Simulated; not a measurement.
# La2InGePd4, a composed functional: a self-consistent calculation at fixed positions

Program: an electronic-structure code (development build), plane waves with its own PAW datasets. The cell is a crystal's, with a point defect. It was generated, and needn't be a real material.

## Input

Lengths are in Å, energies in eV and positions fractional. Keys for the starting density, mixing and convergence are left out.

```yaml
crystal:
  lattice:
    - [2.240226, 3.836357, -0.073715]
    - [-2.417458, 3.938682, -0.008973]
    - [-0.13039, -0.096148, 8.856945]
  atoms:
    - { symbol: La, position: [0.348674, 0.336014, 0.263786] }
    - { symbol: La, position: [0.679782, 0.677056, 0.76949] }
    - { symbol: In, position: [0.060907, 0.005919, 0.988882] }
    - { symbol: Ge, position: [0.02329, 0.011041, 0.502641] }
    - { symbol: Pd, position: [0.327292, 0.338132, 0.568119] }
    - { symbol: Pd, position: [0.634592, 0.703432, 0.062558] }
    - { symbol: Pd, position: [0.386352, 0.260304, 0.941834] }
    - { symbol: Pd, position: [0.681211, 0.692076, 0.433376] }
kpoints:
  mp_grid: { grid: [3, 3, 1], shift: [0, 0, 0] }
magnetization:
  spin_polarized: false
scf:
  occupations: { method: fermi_dirac, width: 0.0341 }
hamiltonian:
  pseudopotentials: { kind: paw }
  xc:
    exchange: pbe
    correlation: pbe
    exx: { coeff: 0.443, omega: 0.267 }
basis:
  ecutwfc: 420
```

## Result

The hybrid ran on the mesh above. Its free energy and density were then corrected to a 5×5×2 mesh, by adding the change that a PBE run showed between the two meshes.

- Free energy: -50332.1296 eV per cell, -6291.5162 eV per atom (its zero depends on the PAW datasets)
- Valence electrons: 121
- k-points at the start of the run: 5
- Spin: not polarised

Electrons near each atom are the smooth valence density's integral over a sphere (radii in Å: La 1.40, In 1.40, Ge 1.40, Pd 1.40). The spheres may overlap, only waves up to 11 Å⁻¹ are summed, and the values aren't ionic charges.

| Atom | Electrons |
|---|---|
| La 1 | 8.20 |
| La 2 | 8.26 |
| In 3 | 12.00 |
| Ge 4 | 12.92 |
| Pd 5 | 17.52 |
| Pd 6 | 17.79 |
| Pd 7 | 17.81 |
| Pd 8 | 17.50 |

Long-wave Fourier components of the smooth valence density, as its integral over the cell times exp(-iG·r), in electrons:

| h k l | d, Å | Re | Im |
|---|---|---|---|
| 0 0 1 | 8.853 | -0.33 | 0.75 |
| 0 0 2 | 4.426 | 49.3 | 2.98 |
| 0 1 0 | 4.073 | -2.62 | -0.26 |
| 1 0 0 | 3.914 | -18.4 | -2.91 |
| 1 1 0 | 3.884 | -19.1 | -4.05 |
| 0 1 1 | 3.720 | 14.8 | 1.09 |
| 0 1 -1 | 3.681 | -5.79 | -1.64 |
| 1 0 -1 | 3.628 | -17.4 | -1.10 |
| 1 1 -1 | 3.586 | 5.63 | -4.85 |
| 1 0 1 | 3.533 | -1.11 | 0.98 |
| 1 1 1 | 3.528 | -9.66 | -4.07 |
| 0 1 2 | 3.018 | 10.9 | 2.38 |
| 1 0 -2 | 2.986 | 5.67 | -3.65 |
| 0 1 -2 | 2.977 | 11.1 | -4.39 |

This state isn't known to be the ground state.
